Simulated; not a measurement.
# In, r2SCAN: a self-consistent calculation at fixed positions

Program: an electronic-structure code (development build), plane waves with its own PAW datasets. The system is an isolated atom, molecule or cluster in a periodic box.

## Input

Lengths are in Å, energies in eV and positions fractional. Keys for the starting density, mixing and convergence are left out.

```yaml
crystal:
  lattice:
    - [8.210963, 0.0, 0.0]
    - [0.0, 8.220433, 0.0]
    - [0.0, 0.0, 8.697447]
  atoms:
    - { symbol: In, position: [0.5, 0.5, 0.5], spin: 1.0 }
kpoints:
  mp_grid: { grid: [1, 1, 1], shift: [0.0, 0.0, 0.0] }
magnetization:
  spin_polarized: true
scf:
  occupations: { method: fermi_dirac, width: 0.0297 }
hamiltonian:
  pseudopotentials: { kind: paw }
  xc: r2scan
basis:
  ecutwfc: 500
```

## Result

- Free energy: -5609.3967 eV per cell, -5609.3967 eV per atom (its zero depends on the PAW datasets)
- Energy extrapolated to zero smearing: -5609.3967 eV per cell
- Valence electrons: 13
- k-points at the start of the run: 1 (the crystal's symmetry wasn't imposed)
- Spin: collinear
- Total spin moment of the cell: about 1.0 μB

Electrons near each atom are the smooth valence density's integral over a sphere (radii in Å: In 1.40). The spheres may overlap, only waves up to 11 Å⁻¹ are summed, and the values aren't ionic charges. The spin moments are the program's own, from other spheres that don't overlap.

| Atom | Electrons | Spin moment, μB |
|---|---|---|
| In 1 | 11.24 | 0.98 |

Long-wave Fourier components of the smooth valence density, as its integral over the cell times exp(-iG·r), in electrons:

| h k l | d, Å | Re | Im |
|---|---|---|---|
| 0 0 1 | 8.697 | -11.9 | 0.00 |
| 0 1 0 | 8.220 | -11.9 | 0.00 |
| 1 0 0 | 8.211 | -11.9 | 0.00 |
| 0 1 1 | 5.974 | 10.8 | 0.00 |
| 0 1 -1 | 5.974 | 11.1 | 0.00 |
| 1 0 1 | 5.971 | 11.1 | 0.00 |
| 1 0 -1 | 5.971 | 10.8 | 0.00 |
| 1 1 0 | 5.809 | 11.1 | 0.00 |
| 1 -1 0 | 5.809 | 10.9 | 0.00 |
| 1 1 1 | 4.831 | -10.2 | 0.00 |
| 1 1 -1 | 4.831 | -10.3 | 0.00 |
| 1 -1 1 | 4.831 | -10.4 | 0.00 |
| 1 -1 -1 | 4.831 | -9.80 | 0.00 |
| 0 0 2 | 4.349 | 9.47 | 0.00 |

This state isn't known to be the ground state.
